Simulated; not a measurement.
# Fe2B2O6, PBE +U: a self-consistent calculation at fixed positions

Program: an electronic-structure code (development build), plane waves with its own PAW datasets. The cell is strained, with displaced atoms. It was generated, and needn't be a real material.

## Input

Lengths are in Å, energies in eV and positions fractional. Keys for the starting density, mixing and convergence are left out.

```yaml
crystal:
  lattice:
    - [4.474276, 0.046633, -0.006663]
    - [-2.196753, 3.857958, -0.033774]
    - [-0.03388, -2.632242, 4.701157]
  atoms:
    - { symbol: Fe, position: [0.991191, 0.994579, 0.981313], spin: -0.25 }
    - { symbol: Fe, position: [0.532612, 0.040028, 0.503082], spin: 0.25 }
    - { symbol: B, position: [0.245652, 0.497288, 0.738549] }
    - { symbol: B, position: [0.732474, 0.469942, 0.229531] }
    - { symbol: O, position: [0.578465, 0.521206, 0.749593] }
    - { symbol: O, position: [0.215244, 0.750942, 0.744202] }
    - { symbol: O, position: [0.988627, 0.23382, 0.80418] }
    - { symbol: O, position: [0.443107, 0.48703, 0.251708] }
    - { symbol: O, position: [0.716893, 0.17582, 0.24905] }
    - { symbol: O, position: [0.088984, 0.828869, 0.25381] }
kpoints:
  mp_grid: { grid: [5, 5, 4], shift: [0.5, 0.0, 0.5] }
magnetization:
  spin_polarized: true
scf:
  occupations: { method: methfessel_paxton, width: 0.012 }
hamiltonian:
  pseudopotentials: { kind: paw }
  xc: pbe
  hubbard: { projectors: atomic, sites: [{ species: Fe, l: d, u_eff: 5.88 }] }
basis:
  ecutwfc: 420
```

## Result

- Free energy: -12671.0788 eV per cell, -1267.1079 eV per atom (its zero depends on the PAW datasets)
- Valence electrons: 74
- Spin: collinear
- Total spin moment of the cell: about 0.0 μB

Electrons near each atom are the smooth valence density's integral over a sphere (radii in Å: Fe 1.40, B 1.15, O 0.95). The spheres may overlap, only waves up to 11 Å⁻¹ are summed, and the values aren't ionic charges. The spin moments are the program's own, from other spheres that don't overlap.

| Atom | Electrons | Spin moment, μB |
|---|---|---|
| Fe 1 | 16.87 | -3.58 |
| Fe 2 | 16.25 | 3.65 |
| B 3 | 6.16 | -0.01 |
| B 4 | 5.17 | 0.00 |
| O 5 | 5.98 | 0.00 |
| O 6 | 6.13 | -0.02 |
| O 7 | 6.05 | -0.06 |
| O 8 | 5.97 | 0.01 |
| O 9 | 6.05 | 0.04 |
| O 10 | 5.81 | 0.05 |

Long-wave Fourier components of the smooth valence density, as its integral over the cell times exp(-iG·r), in electrons:

| h k l | d, Å | Re | Im |
|---|---|---|---|
| 0 0 1 | 4.676 | 1.46 | 1.50 |
| 0 1 -1 | 3.758 | 2.14 | 3.99 |
| 1 0 0 | 3.756 | 0.31 | 1.45 |
| 1 -1 0 | 3.698 | -0.50 | -0.52 |
| 1 0 -1 | 3.433 | 19.7 | -5.29 |
| 1 -1 1 | 3.379 | 16.8 | 3.81 |
| 0 1 0 | 3.368 | 15.9 | -2.55 |
| 0 1 -2 | 2.627 | 23.4 | -5.72 |
| 1 0 1 | 2.596 | 25.4 | 2.45 |
| 1 -1 -1 | 2.581 | 25.6 | 0.80 |
| 0 0 2 | 2.338 | -4.23 | 3.84 |
| 1 0 -2 | 2.293 | 0.92 | -1.20 |
| 1 -1 2 | 2.273 | -2.14 | 3.59 |
| 1 1 -1 | 2.260 | 8.81 | -3.19 |

This state isn't known to be the ground state.
